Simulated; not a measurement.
# Hg2Pd2, a composed functional: a self-consistent calculation at fixed positions

Program: an electronic-structure code (development build), plane waves with its own PAW datasets. The cell is strained, with displaced atoms. It was generated, and needn't be a real material.

## Input

Lengths are in Å, energies in eV and positions fractional. Keys for the starting density, mixing and convergence are left out.

```yaml
crystal:
  lattice:
    - [6.098389, 0.093064, -0.013795]
    - [0.046532, 3.088674, -0.027432]
    - [-0.008438, -0.03356, 3.777693]
  atoms:
    - { symbol: Hg, position: [0.004409, 0.004106, 0.988085] }
    - { symbol: Hg, position: [0.499365, 0.001596, 0.997791] }
    - { symbol: Pd, position: [0.248262, 0.49792, 0.50263] }
    - { symbol: Pd, position: [0.748463, 0.487112, 0.504609] }
kpoints:
  mp_grid: { grid: [3, 6, 5], shift: [0.0, 0.0, 0.5] }
magnetization:
  spin_polarized: false
scf:
  occupations: { method: fermi_dirac }
  lower_state_search: "off"
hamiltonian:
  pseudopotentials: { kind: paw }
  xc: { exchange: { b88: 0.7, rpbe: 0.3 }, correlation: pbe }
basis:
  ecutwfc: 420
```

## Result

- Free energy: -41670.1829 eV per cell, -10417.5457 eV per atom (its zero depends on the PAW datasets)
- Energy extrapolated to zero smearing: -41670.1595 eV per cell
- Valence electrons: 76
- k-points at the start of the run: 46
- Spin: not polarised

Electrons near each atom are the smooth valence density's integral over a sphere (radii in Å: Hg 1.40, Pd 1.40). The spheres may overlap, only waves up to 11 Å⁻¹ are summed, and the values aren't ionic charges.

| Atom | Electrons |
|---|---|
| Hg 1 | 18.67 |
| Hg 2 | 18.67 |
| Pd 3 | 17.22 |
| Pd 4 | 17.20 |

Long-wave Fourier components of the smooth valence density, as its integral over the cell times exp(-iG·r), in electrons:

| h k l | d, Å | Re | Im |
|---|---|---|---|
| 1 0 0 | 6.096 | 0.01 | -0.56 |
| 0 0 1 | 3.777 | 2.10 | 1.92 |
| 1 0 -1 | 3.217 | 0.07 | -1.22 |
| 1 0 1 | 3.205 | -0.18 | 0.39 |
| 0 1 0 | 3.087 | 1.76 | -1.58 |
| 2 0 0 | 3.048 | 1.68 | -1.09 |
| 1 1 0 | 2.788 | 0.71 | -0.51 |
| 1 -1 0 | 2.721 | -0.74 | -0.15 |
| 0 1 -1 | 2.411 | 38.9 | 0.07 |
| 2 0 -1 | 2.377 | 38.2 | -0.53 |
| 0 1 1 | 2.370 | 38.2 | 0.97 |
| 2 0 1 | 2.367 | 38.1 | 0.36 |
| 1 1 -1 | 2.263 | -0.77 | -1.06 |
| 1 1 1 | 2.224 | -0.47 | 0.11 |

This state isn't known to be the ground state.
